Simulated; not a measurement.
# CsF3Cr, HSE06: a self-consistent calculation at fixed positions

Program: an electronic-structure code (development build), plane waves with its own PAW datasets. The cell is a known structure type with other elements put in, at an estimated volume. It was generated, and needn't be a real material.

## Input

Lengths are in Å, energies in eV and positions fractional. Keys for the starting density, mixing and convergence are left out.

```yaml
crystal:
  lattice:
    - [4.270239, 0.0, 0.0]
    - [0.0, 4.270239, 0.0]
    - [0.0, 0.0, 4.270239]
  atoms:
    - { symbol: Cs, position: [0.0, 0.0, 0.0] }
    - { symbol: F, position: [0.5, 0.5, 0.0] }
    - { symbol: F, position: [0.0, 0.5, 0.5] }
    - { symbol: F, position: [0.5, 0.0, 0.5] }
    - { symbol: Cr, position: [0.5, 0.5, 0.5], spin: 3.0 }
kpoints:
  mp_grid: { grid: [4, 4, 4], shift: [0, 0, 0] }
magnetization:
  spin_polarized: true
scf:
  occupations: { method: fermi_dirac }
hamiltonian:
  pseudopotentials: { kind: paw }
  xc: hse06
basis:
  ecutwfc: 420
```

## Result

- Free energy: -11481.8497 eV per cell, -2296.3699 eV per atom (its zero depends on the PAW datasets)
- Energy extrapolated to zero smearing: -11481.8496 eV per cell
- Valence electrons: 44
- k-points at the start of the run: 10
- Spin: collinear
- Total spin moment of the cell: about 4.0 μB

Electrons near each atom are the smooth valence density's integral over a sphere (radii in Å: Cs 1.40, F 0.96, Cr 1.40). The spheres may overlap, only waves up to 11 Å⁻¹ are summed, and the values aren't ionic charges. The spin moments are the program's own, from other spheres that don't overlap.

| Atom | Electrons | Spin moment, μB |
|---|---|---|
| Cs 1 | 6.74 | 0.00 |
| F 2 | 6.75 | 0.01 |
| F 3 | 6.76 | 0.05 |
| F 4 | 6.76 | 0.05 |
| Cr 5 | 13.03 | 3.31 |

Long-wave Fourier components of the smooth valence density, as the integral over the cell of the density times exp(-iG·r), in electrons:

| h k l | d, Å | Re | Im |
|---|---|---|---|
| 0 0 1 | 4.270 | -12.4 | 0.00 |
| 0 1 0 | 4.270 | -12.3 | 0.00 |
| 1 0 0 | 4.270 | -12.3 | 0.00 |
| 0 1 1 | 3.019 | 6.89 | 0.00 |
| 0 1 -1 | 3.019 | 6.89 | 0.00 |
| 1 0 1 | 3.019 | 6.89 | 0.00 |
| 1 0 -1 | 3.019 | 6.89 | 0.00 |
| 1 1 0 | 3.019 | 6.78 | 0.00 |
| 1 -1 0 | 3.019 | 6.78 | 0.00 |
| 1 1 1 | 2.465 | 8.24 | 0.00 |
| 1 1 -1 | 2.465 | 8.24 | 0.00 |
| 1 -1 1 | 2.465 | 8.24 | 0.00 |
| 1 -1 -1 | 2.465 | 8.24 | 0.00 |
| 0 0 2 | 2.135 | 21.2 | 0.00 |

This state isn't known to be the ground state. A hybrid can settle in a wrong state on a partly filled d or f shell, so these values are doubtful.
